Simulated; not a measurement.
# Os6Ge6Mg, LDA: a self-consistent calculation at fixed positions

Program: an electronic-structure code (development build), plane waves with its own PAW datasets. The cell is a known structure type with other elements put in, then strained and with its atoms displaced. It was generated, and needn't be a real material.

## Input

Lengths are in Å, energies in eV and positions fractional. Keys for the starting density, mixing and convergence are left out.

```yaml
crystal:
  lattice:
    - [2.428424, 4.336562, 0.004133]
    - [-2.561726, 4.413525, -0.013133]
    - [0.027414, -0.00825, 8.553495]
  atoms:
    - { symbol: Os, position: [0.545466, 0.495455, 0.23934] }
    - { symbol: Os, position: [0.471307, 0.007089, 0.255079] }
    - { symbol: Os, position: [0.028267, 0.49352, 0.277204] }
    - { symbol: Os, position: [0.056266, 0.487522, 0.750458] }
    - { symbol: Os, position: [0.544176, 0.015695, 0.769634] }
    - { symbol: Os, position: [0.559762, 0.455178, 0.755111] }
    - { symbol: Ge, position: [0.384352, 0.335624, 0.00254] }
    - { symbol: Ge, position: [0.691587, 0.676117, 0.009073] }
    - { symbol: Mg, position: [0.033738, 0.982358, 0.995259] }
    - { symbol: Ge, position: [0.030915, 0.972353, 0.335102] }
    - { symbol: Ge, position: [0.988417, 0.02835, 0.666332] }
    - { symbol: Ge, position: [0.33592, 0.287544, 0.488537] }
    - { symbol: Ge, position: [0.654732, 0.660814, 0.503957] }
kpoints:
  mp_grid: { grid: [4, 4, 2], shift: [0.5, 0.5, 0.0] }
magnetization:
  spin_polarized: false
scf:
  occupations: { method: fermi_dirac, width: 0.0928 }
  lower_state_search: "off"
hamiltonian:
  pseudopotentials: { kind: paw }
  xc: lda
basis:
  ecutwfc: 420
```

## Result

- Free energy: -93898.6575 eV per cell, -7222.9737 eV per atom (its zero depends on the PAW datasets)
- Energy extrapolated to zero smearing: -93898.5162 eV per cell
- Valence electrons: 190
- k-points at the start of the run: 16
- Spin: not polarised

Electrons near each atom are the smooth valence density's integral over a sphere (radii in Å: Os 1.40, Ge 1.40, Mg 1.40). The spheres may overlap, only waves up to 11 Å⁻¹ are summed, and the values aren't ionic charges.

| Atom | Electrons |
|---|---|
| Os 1 | 15.57 |
| Os 2 | 15.69 |
| Os 3 | 15.71 |
| Os 4 | 15.51 |
| Os 5 | 15.65 |
| Os 6 | 15.72 |
| Ge 7 | 13.59 |
| Ge 8 | 13.45 |
| Mg 9 | 8.94 |
| Ge 10 | 13.42 |
| Ge 11 | 13.55 |
| Ge 12 | 13.65 |
| Ge 13 | 13.34 |

Long-wave Fourier components of the smooth valence density, as its integral over the cell times exp(-iG·r), in electrons:

| h k l | d, Å | Re | Im |
|---|---|---|---|
| 0 0 1 | 8.553 | -3.63 | -1.13 |
| 0 1 0 | 4.391 | -12.9 | -7.09 |
| 1 1 0 | 4.373 | -14.8 | 1.62 |
| 1 0 0 | 4.277 | -17.3 | 2.26 |
| 0 0 2 | 4.277 | -28.3 | 6.95 |
| 0 1 -1 | 3.917 | -10.1 | 1.56 |
| 1 1 -1 | 3.897 | 9.23 | 2.61 |
| 0 1 1 | 3.896 | 3.09 | 3.28 |
| 1 1 1 | 3.891 | -6.22 | 7.47 |
| 1 0 1 | 3.833 | -14.6 | 4.74 |
| 1 0 -1 | 3.818 | -0.61 | 2.08 |
| 0 1 -2 | 3.074 | -1.20 | 3.87 |
| 1 1 -2 | 3.061 | -0.47 | 3.63 |
| 1 1 2 | 3.055 | -8.74 | -8.42 |

This state isn't known to be the ground state.
